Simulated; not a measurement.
# SnGe3Ca2Be4, PBEsol: a self-consistent calculation at fixed positions

Program: an electronic-structure code (development build), plane waves with its own PAW datasets. The cell is a crystal's, with a point defect. It was generated, and needn't be a real material.

## Input

Lengths are in Å, energies in eV and positions fractional. Keys for the starting density, mixing and convergence are left out.

```yaml
crystal:
  lattice:
    - [4.156232, -0.021682, -0.000924]
    - [-0.021682, 4.091162, -0.050733]
    - [-0.002279, -0.125192, 10.471311]
  atoms:
    - { symbol: Sn, position: [0.216491, 0.242316, 0.366069] }
    - { symbol: Ge, position: [0.776372, 0.71754, 0.634885] }
    - { symbol: Ca, position: [0.266581, 0.26149, 0.76421] }
    - { symbol: Ca, position: [0.818928, 0.692716, 0.269123] }
    - { symbol: Be, position: [0.288491, 0.230263, 0.124136] }
    - { symbol: Be, position: [0.790932, 0.680057, 0.877937] }
    - { symbol: Ge, position: [0.771627, 0.235, 0.027476] }
    - { symbol: Ge, position: [0.298881, 0.765302, 0.011802] }
    - { symbol: Be, position: [0.747817, 0.228907, 0.494271] }
    - { symbol: Be, position: [0.229683, 0.759277, 0.508063] }
kpoints:
  mp_grid: { grid: [4, 5, 2], shift: [0.0, 0.5, 0.0] }
magnetization:
  spin_polarized: false
scf:
  occupations: { method: methfessel_paxton, width: 0.0238 }
  lower_state_search: "off"
hamiltonian:
  pseudopotentials: { kind: paw }
  xc: pbesol
basis:
  ecutwfc: 420
```

## Result

- Free energy: -22660.1681 eV per cell, -2266.0168 eV per atom (its zero depends on the PAW datasets)
- Energy extrapolated to zero smearing: -22660.1680 eV per cell
- Valence electrons: 84
- k-points at the start of the run: 22
- Spin: not polarised

Electrons near each atom are the smooth valence density's integral over a sphere (radii in Å: Sn 1.40, Ge 1.40, Ca 1.40, Be 1.31). The spheres may overlap, only waves up to 11 Å⁻¹ are summed, and the values aren't ionic charges.

| Atom | Electrons |
|---|---|
| Sn 1 | 12.62 |
| Ge 2 | 12.98 |
| Ca 3 | 8.42 |
| Ca 4 | 8.56 |
| Be 5 | 2.08 |
| Be 6 | 1.73 |
| Ge 7 | 13.02 |
| Ge 8 | 13.02 |
| Be 9 | 1.76 |
| Be 10 | 1.75 |

Long-wave Fourier components of the smooth valence density, as its integral over the cell times exp(-iG·r), in electrons:

| h k l | d, Å | Re | Im |
|---|---|---|---|
| 0 0 1 | 10.469 | 7.63 | -3.07 |
| 0 0 2 | 5.234 | 7.90 | -3.38 |
| 1 0 0 | 4.156 | 4.56 | 0.90 |
| 0 1 0 | 4.090 | -2.79 | 0.29 |
| 1 0 -1 | 3.864 | -2.13 | 1.55 |
| 1 0 1 | 3.862 | -7.77 | -5.22 |
| 0 1 -1 | 3.841 | 8.02 | -1.11 |
| 0 1 1 | 3.779 | -1.84 | -2.65 |
| 0 0 3 | 3.490 | 33.5 | -7.04 |
| 0 1 -2 | 3.262 | -10.5 | -0.36 |
| 1 0 -2 | 3.256 | -22.6 | -0.81 |
| 1 0 2 | 3.254 | 14.8 | 1.20 |
| 0 1 2 | 3.186 | 19.6 | 1.67 |
| 1 -1 0 | 2.931 | 7.22 | -2.64 |

This state isn't known to be the ground state.
